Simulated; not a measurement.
# Ba4Si8Rh4, r2SCAN: a self-consistent calculation at fixed positions

Program: an electronic-structure code (development build), plane waves with its own PAW datasets. The cell is a known structure type with other elements put in, at an estimated volume. It was generated, and needn't be a real material.

## Input

Lengths are in Å, energies in eV and positions fractional. Keys for the starting density, mixing and convergence are left out.

```yaml
crystal:
  lattice:
    - [6.747546, 0.0, 0.0]
    - [0.0, 4.316413, 0.0]
    - [0.0, 0.0, 10.206038]
  atoms:
    - { symbol: Ba, position: [0.2385, 0.25, 0.3181] }
    - { symbol: Ba, position: [0.2615, 0.75, 0.8181] }
    - { symbol: Ba, position: [0.7385, 0.25, 0.1819] }
    - { symbol: Ba, position: [0.7615, 0.75, 0.6819] }
    - { symbol: Si, position: [0.2318, 0.25, 0.0282] }
    - { symbol: Si, position: [0.2682, 0.75, 0.5282] }
    - { symbol: Si, position: [0.7318, 0.25, 0.4718] }
    - { symbol: Si, position: [0.7682, 0.75, 0.9718] }
    - { symbol: Rh, position: [0.5832, 0.25, 0.9008] }
    - { symbol: Rh, position: [0.9168, 0.75, 0.4008] }
    - { symbol: Rh, position: [0.0832, 0.25, 0.5992] }
    - { symbol: Rh, position: [0.4168, 0.75, 0.0992] }
    - { symbol: Si, position: [0.9573, 0.25, 0.8413] }
    - { symbol: Si, position: [0.5427, 0.75, 0.3413] }
    - { symbol: Si, position: [0.4573, 0.25, 0.6587] }
    - { symbol: Si, position: [0.0427, 0.75, 0.1587] }
kpoints:
  mp_grid: { grid: [3, 4, 2], shift: [0.0, 0.5, 0.5] }
magnetization:
  spin_polarized: false
scf:
  occupations: { method: fermi_dirac }
  lower_state_search: "off"
hamiltonian:
  pseudopotentials: { kind: paw }
  xc: r2scan
basis:
  ecutwfc: 500
```

## Result

- Free energy: -54633.4916 eV per cell, -3414.5932 eV per atom (its zero depends on the PAW datasets)
- Energy extrapolated to zero smearing: -54633.3409 eV per cell
- Valence electrons: 140
- k-points at the start of the run: 4
- Spin: not polarised

Electrons near each atom are the smooth valence density's integral over a sphere (radii in Å: Ba 1.40, Si 1.40, Rh 1.40). The spheres may overlap, only waves up to 11 Å⁻¹ are summed, and the values aren't ionic charges.

| Atom | Electrons |
|---|---|
| Ba 1 | 7.65 |
| Ba 2 | 7.65 |
| Ba 3 | 7.65 |
| Ba 4 | 7.65 |
| Si 5 | 3.32 |
| Si 6 | 3.32 |
| Si 7 | 3.32 |
| Si 8 | 3.32 |
| Rh 9 | 16.35 |
| Rh 10 | 16.35 |
| Rh 11 | 16.35 |
| Rh 12 | 16.35 |
| Si 13 | 3.35 |
| Si 14 | 3.35 |
| Si 15 | 3.35 |
| Si 16 | 3.35 |

Long-wave Fourier components of the smooth valence density, as its integral over the cell times exp(-iG·r), in electrons:

| h k l | d, Å | Re | Im |
|---|---|---|---|
| 1 0 1 | 5.629 | -35.4 | 0.00 |
| 1 0 -1 | 5.629 | -35.4 | 0.00 |
| 0 0 2 | 5.103 | 6.17 | 0.00 |
| 1 0 2 | 4.070 | -13.3 | 0.00 |
| 1 0 -2 | 4.070 | 13.3 | 0.00 |
| 0 1 1 | 3.975 | 16.5 | 0.00 |
| 0 1 -1 | 3.975 | -16.5 | 0.00 |
| 1 1 1 | 3.425 | 21.4 | 0.00 |
| 1 1 -1 | 3.425 | 21.4 | 0.00 |
| 1 -1 1 | 3.425 | -21.4 | 0.00 |
| 1 -1 -1 | 3.425 | -21.4 | 0.00 |
| 2 0 0 | 3.374 | 6.32 | 0.00 |
| 2 0 1 | 3.203 | 18.6 | 0.00 |
| 2 0 -1 | 3.203 | -18.6 | 0.00 |

This state isn't known to be the ground state.
